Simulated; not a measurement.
# Ho2Si2, PBE: a self-consistent calculation at fixed positions

Program: an electronic-structure code (development build), plane waves with its own PAW datasets. The cell is a known structure type with other elements put in, at an estimated volume. It was generated, and needn't be a real material.

## Input

Lengths are in Å, energies in eV and positions fractional. Keys for the starting density, mixing and convergence are left out.

```yaml
crystal:
  lattice:
    - [4.0516097, 0.0, 0.0]
    - [2.02580536, -5.76629697, 0.0]
    - [0.0, 0.0, -4.05180357]
  atoms:
    - { symbol: Ho, position: [0.34572, 0.30856, 0.75], spin: 4.0 }
    - { symbol: Ho, position: [0.65428, 0.69144, 0.25], spin: -4.0 }
    - { symbol: Si, position: [0.05794, 0.88412, 0.75] }
    - { symbol: Si, position: [0.94206, 0.11588, 0.25] }
kpoints:
  mp_grid: { grid: [5, 3, 5], shift: [0.5, 0.0, 0.5] }
magnetization:
  spin_polarized: true
scf:
  occupations: { method: fermi_dirac, width: 0.0274 }
hamiltonian:
  pseudopotentials: { kind: paw }
  xc: pbe
basis:
  ecutwfc: 420
```

## Result

- Free energy: -23912.5594 eV per cell, -5978.1398 eV per atom (its zero depends on the PAW datasets)
- Energy extrapolated to zero smearing: -23912.5465 eV per cell
- Valence electrons: 50
- k-points at the start of the run: 38 (the crystal's symmetry wasn't imposed)
- Spin: collinear
- Total spin moment of the cell: about 0.0 μB

Electrons near each atom are the smooth valence density's integral over a sphere (radii in Å: Ho 1.40, Si 1.40). The spheres may overlap, only waves up to 11 Å⁻¹ are summed, and the values aren't ionic charges. The spin moments are the program's own, from other spheres that don't overlap.

| Atom | Electrons | Spin moment, μB |
|---|---|---|
| Ho 1 | 18.86 | 3.56 |
| Ho 2 | 18.86 | -3.56 |
| Si 3 | 3.37 | 0.00 |
| Si 4 | 3.37 | 0.00 |

Long-wave Fourier components of the smooth valence density, as its integral over the cell times exp(-iG·r), in electrons:

| h k l | d, Å | Re | Im |
|---|---|---|---|
| 0 1 0 | 5.766 | -8.72 | 0.00 |
| 1 1 0 | 3.823 | -14.2 | 0.00 |
| 1 0 0 | 3.823 | -14.2 | 0.00 |
| 0 1 1 | 3.315 | 24.9 | 0.00 |
| 0 1 -1 | 3.315 | -24.9 | 0.00 |
| 0 2 0 | 2.883 | -19.4 | 0.00 |
| 1 2 0 | 2.789 | 25.6 | 0.00 |
| 1 -1 0 | 2.789 | 25.6 | 0.00 |
| 1 1 1 | 2.780 | -21.7 | 0.00 |
| 1 1 -1 | 2.780 | 21.7 | 0.00 |
| 1 0 1 | 2.780 | 21.7 | 0.00 |
| 1 0 -1 | 2.780 | -21.7 | 0.00 |
| 0 2 1 | 2.349 | -15.6 | 0.00 |
| 0 2 -1 | 2.349 | 15.6 | 0.00 |

This state isn't known to be the ground state. An open f shell has many self-consistent states, and a run often ends in a higher one.
